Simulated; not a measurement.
# Ag2Ga2S4, r2SCAN with spin-orbit coupling: a self-consistent calculation at fixed positions

Program: an electronic-structure code (development build), plane waves with its own PAW datasets. The cell matches entry 1509348 of the Crystallography Open Database, at 1.044 times its volume per atom.

## Input

Lengths are in Å, energies in eV and positions fractional. Keys for the starting density, mixing and convergence are left out.

```yaml
crystal:
  lattice:
    - [0.0, 5.82537, 0.0]
    - [5.82537, 0.0, 0.0]
    - [2.912685, 2.912685, -5.203578]
  atoms:
    - { symbol: Ag, position: [0.0, 0.0, 0.0] }
    - { symbol: Ag, position: [0.75, 0.25, 0.5] }
    - { symbol: Ga, position: [0.5, 0.5, 0.0] }
    - { symbol: Ga, position: [0.25, 0.75, 0.5] }
    - { symbol: S, position: [0.375, 0.405, 0.75] }
    - { symbol: S, position: [0.595, 0.125, 0.25] }
    - { symbol: S, position: [0.875, 0.845, 0.75] }
    - { symbol: S, position: [0.155, 0.625, 0.25] }
kpoints:
  mp_grid: { grid: [4, 4, 4], shift: [0.0, 0.0, 0.5] }
magnetization:
  noncollinear: true
  spin_orbit: true
scf:
  occupations: { method: fermi_dirac }
hamiltonian:
  pseudopotentials: { kind: paw_fr }
  xc: r2scan
basis:
  ecutwfc: 500
```

## Result

- Free energy: -26395.1582 eV per cell, -3299.3948 eV per atom (its zero depends on the PAW datasets)
- Energy extrapolated to zero smearing: -26395.1582 eV per cell
- Valence electrons: 88
- k-points at the start of the run: 11
- Spin: spinor wavefunctions, with every site's spin moment under 0.01 μB

Electrons near each atom are the smooth valence density's integral over a sphere (radii in Å: Ag 1.40, Ga 1.40, S 1.32). The spheres may overlap, only waves up to 11 Å⁻¹ are summed, and the values aren't ionic charges.

| Atom | Electrons |
|---|---|
| Ag 1 | 18.05 |
| Ag 2 | 18.05 |
| Ga 3 | 12.14 |
| Ga 4 | 12.14 |
| S 5 | 5.41 |
| S 6 | 5.41 |
| S 7 | 5.41 |
| S 8 | 5.41 |

Long-wave Fourier components of the smooth valence density, as its integral over the cell times exp(-iG·r), in electrons:

| h k l | d, Å | Re | Im |
|---|---|---|---|
| 0 1 0 | 5.083 | 4.01 | -4.01 |
| 0 1 1 | 5.083 | 4.01 | 4.01 |
| 1 0 0 | 5.083 | 4.01 | 4.01 |
| 1 0 1 | 5.083 | 4.01 | -4.01 |
| 1 1 0 | 3.230 | 45.2 | 11.6 |
| 1 1 2 | 3.230 | 45.2 | -11.6 |
| 1 -1 1 | 3.230 | 45.2 | 11.6 |
| 1 -1 -1 | 3.230 | 45.2 | -11.6 |
| 0 1 2 | 2.981 | 4.40 | -4.40 |
| 0 1 -1 | 2.981 | 4.40 | 4.40 |
| 1 0 2 | 2.981 | 4.40 | 4.40 |
| 1 0 -1 | 2.981 | 4.40 | -4.40 |
| 0 2 1 | 2.913 | 33.0 | 0.00 |
| 2 0 1 | 2.913 | 33.0 | 0.00 |

This state isn't known to be the ground state.
